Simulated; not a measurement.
# BrNa, r2SCAN: a self-consistent calculation at fixed positions

Program: an electronic-structure code (development build), plane waves with its own PAW datasets. The cell is a known structure type with other elements put in, at an estimated volume. It was generated, and needn't be a real material.

## Input

Lengths are in Å, energies in eV and positions fractional. Keys for the starting density, mixing and convergence are left out.

```yaml
crystal:
  lattice:
    - [0.0, 3.003976, 3.003976]
    - [3.003976, 0.0, 3.003976]
    - [3.003976, 3.003976, 0.0]
  atoms:
    - { symbol: Br, position: [0.0, 0.0, 0.0] }
    - { symbol: Na, position: [0.25, 0.25, 0.25] }
kpoints:
  mp_grid: { grid: [5, 5, 5], shift: [0.0, 0.0, 0.0] }
magnetization:
  spin_polarized: false
scf:
  occupations: { method: fermi_dirac, width: 0.0507 }
  lower_state_search: "off"
hamiltonian:
  pseudopotentials: { kind: paw }
  xc: r2scan
basis:
  ecutwfc: 500
```

## Result

- Free energy: -4284.6147 eV per cell, -2142.3073 eV per atom (its zero depends on the PAW datasets)
- Energy extrapolated to zero smearing: -4284.6147 eV per cell
- Valence electrons: 16
- k-points at the start of the run: 10
- Spin: not polarised

Electrons near each atom are the smooth valence density's integral over a sphere (radii in Å: Br 1.40, Na 1.40). The spheres may overlap, only waves up to 11 Å⁻¹ are summed, and the values aren't ionic charges.

| Atom | Electrons |
|---|---|
| Br 1 | 6.22 |
| Na 2 | 8.48 |

Long-wave Fourier components of the smooth valence density, as the integral over the cell of the density times exp(-iG·r), in electrons:

| h k l | d, Å | Re | Im |
|---|---|---|---|
| 0 0 1 | 3.469 | 3.73 | -7.01 |
| 0 1 0 | 3.469 | 3.73 | -7.01 |
| 1 0 0 | 3.469 | 3.73 | -7.01 |
| 1 1 1 | 3.469 | 3.73 | 7.01 |
| 0 1 1 | 3.004 | -3.76 | 0.00 |
| 1 0 1 | 3.004 | -3.76 | 0.00 |
| 1 1 0 | 3.004 | -3.76 | 0.00 |
| 1 2 1 | 2.124 | 6.60 | 0.00 |
| 2 1 1 | 2.124 | 6.60 | 0.00 |
| 0 1 -1 | 2.124 | 6.60 | 0.00 |
| 1 0 -1 | 2.124 | 6.60 | 0.00 |
| 1 1 2 | 2.124 | 6.60 | 0.00 |
| 1 -1 0 | 2.124 | 6.60 | 0.00 |
| 0 1 2 | 1.812 | 0.34 | 4.92 |

This state isn't known to be the ground state.
